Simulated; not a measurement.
# AuF11PdZr2, a composed functional: a self-consistent calculation at fixed positions

Program: an electronic-structure code (development build), plane waves with its own PAW datasets. The cell is a known structure type with other elements put in, at an estimated volume. It was generated, and needn't be a real material.

## Input

Lengths are in Å, energies in eV and positions fractional. Keys for the starting density, mixing and convergence are left out.

```yaml
crystal:
  lattice:
    - [4.676047, 3.495909, 0.0]
    - [4.676047, -3.495909, 0.0]
    - [3.387046, 0.0, -7.028352]
  atoms:
    - { symbol: Au, position: [0.0, 0.0, 0.0] }
    - { symbol: F, position: [0.233, 0.8, 0.6902] }
    - { symbol: F, position: [0.2, 0.767, 0.3098] }
    - { symbol: F, position: [0.767, 0.2, 0.3098] }
    - { symbol: F, position: [0.8, 0.233, 0.6902] }
    - { symbol: Pd, position: [0.0, 0.0, 0.5] }
    - { symbol: F, position: [0.2777, 0.2777, 0.8882] }
    - { symbol: F, position: [0.7223, 0.7223, 0.1118] }
    - { symbol: F, position: [0.3369, 0.6631, 0.0] }
    - { symbol: F, position: [0.6631, 0.3369, 0.0] }
    - { symbol: Zr, position: [0.5068, 0.5068, 0.7637] }
    - { symbol: Zr, position: [0.4932, 0.4932, 0.2363] }
    - { symbol: F, position: [0.2556, 0.2556, 0.3457] }
    - { symbol: F, position: [0.7444, 0.7444, 0.6543] }
    - { symbol: F, position: [0.5, 0.5, 0.5] }
kpoints:
  mp_grid: { grid: [4, 4, 3], shift: [0.5, 0.5, 0.5] }
magnetization:
  spin_polarized: false
scf:
  occupations: { method: methfessel_paxton, width: 0.2093 }
  lower_state_search: "off"
hamiltonian:
  pseudopotentials: { kind: paw }
  xc: { exchange: rpw86, correlation: pbe }
basis:
  ecutwfc: 420
```

## Result

- Free energy: -37671.1433 eV per cell, -2511.4096 eV per atom (its zero depends on the PAW datasets)
- Energy extrapolated to zero smearing: -37671.1291 eV per cell
- Valence electrons: 138
- k-points at the start of the run: 16
- Spin: not polarised

Electrons near each atom are the smooth valence density's integral over a sphere (radii in Å: Au 1.40, F 0.96, Pd 1.40, Zr 1.40). The spheres may overlap, only waves up to 11 Å⁻¹ are summed, and the values aren't ionic charges.

| Atom | Electrons |
|---|---|
| Au 1 | 17.51 |
| F 2 | 6.72 |
| F 3 | 6.72 |
| F 4 | 6.72 |
| F 5 | 6.72 |
| Pd 6 | 16.94 |
| F 7 | 6.74 |
| F 8 | 6.74 |
| F 9 | 6.76 |
| F 10 | 6.76 |
| Zr 11 | 10.44 |
| Zr 12 | 10.44 |
| F 13 | 6.73 |
| F 14 | 6.73 |
| F 15 | 6.77 |

Long-wave Fourier components of the smooth valence density, as its integral over the cell times exp(-iG·r), in electrons:

| h k l | d, Å | Re | Im |
|---|---|---|---|
| 0 0 1 | 7.028 | 2.04 | 0.00 |
| 0 1 0 | 5.380 | 2.92 | 0.00 |
| 1 0 0 | 5.380 | 2.92 | 0.00 |
| 0 1 1 | 4.992 | -7.05 | 0.00 |
| 1 0 1 | 4.992 | -7.05 | 0.00 |
| 1 1 1 | 4.599 | 1.50 | 0.00 |
| 1 1 0 | 4.212 | 62.9 | 0.00 |
| 0 1 -1 | 3.795 | -1.73 | 0.00 |
| 1 0 -1 | 3.795 | -1.73 | 0.00 |
| 1 1 2 | 3.565 | 8.06 | 0.00 |
| 0 0 2 | 3.514 | 10.7 | 0.00 |
| 1 -1 0 | 3.496 | 41.8 | 0.00 |
| 0 1 2 | 3.406 | 44.4 | 0.00 |
| 1 0 2 | 3.406 | 44.4 | 0.00 |

This state isn't known to be the ground state.
